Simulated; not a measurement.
# PbSb, PBE: a self-consistent calculation at fixed positions

Program: an electronic-structure code (development build), plane waves with its own PAW datasets. The cell is a known structure type with other elements put in, then strained and with its atoms displaced. It was generated, and needn't be a real material.

## Input

Lengths are in Å, energies in eV and positions fractional. Keys for the starting density, mixing and convergence are left out.

```yaml
crystal:
  lattice:
    - [0.108681, 3.519751, 3.495691]
    - [3.255647, 0.223501, 3.380872]
    - [3.412752, 3.562037, 0.066396]
  atoms:
    - { symbol: Pb, position: [0.037727, 0.979926, 0.035463] }
    - { symbol: Sb, position: [0.310616, 0.215601, 0.196456] }
kpoints:
  mp_grid: { grid: [5, 5, 5], shift: [0.5, 0.0, 0.0] }
magnetization:
  spin_polarized: false
scf:
  occupations: { method: gaussian, width: 0.1215 }
  lower_state_search: "off"
hamiltonian:
  pseudopotentials: { kind: paw }
  xc: pbe
basis:
  ecutwfc: 420
```

## Result

- Free energy: -18390.0293 eV per cell, -9195.0147 eV per atom (its zero depends on the PAW datasets)
- Energy extrapolated to zero smearing: -18390.0222 eV per cell
- Valence electrons: 29
- k-points at the start of the run: 63
- Spin: not polarised

Electrons near each atom are the smooth valence density's integral over a sphere (radii in Å: Pb 1.40, Sb 1.40). The spheres may overlap, only waves up to 11 Å⁻¹ are summed, and the values aren't ionic charges.

| Atom | Electrons |
|---|---|
| Pb 1 | 12.09 |
| Sb 2 | 13.15 |

Long-wave Fourier components of the smooth valence density, as its integral over the cell times exp(-iG·r), in electrons:

| h k l | d, Å | Re | Im |
|---|---|---|---|
| 1 1 1 | 4.040 | 7.17 | 7.64 |
| 0 0 1 | 3.943 | 12.8 | -12.2 |
| 1 0 0 | 3.868 | 5.07 | -12.1 |
| 0 1 0 | 3.700 | 11.2 | -9.00 |
| 1 0 1 | 3.417 | -2.22 | -3.29 |
| 1 1 0 | 3.401 | -1.28 | 0.66 |
| 0 1 1 | 3.272 | 0.03 | -5.76 |
| 2 1 1 | 2.478 | 12.3 | -4.76 |
| 1 1 2 | 2.463 | 11.5 | 0.45 |
| 1 0 -1 | 2.379 | 11.0 | -4.74 |
| 0 1 -1 | 2.348 | 12.2 | 1.06 |
| 1 2 1 | 2.337 | 11.8 | 1.50 |
| 1 -1 0 | 2.274 | 10.5 | -5.65 |
| 2 1 2 | 2.128 | 4.12 | -9.62 |

This state isn't known to be the ground state.
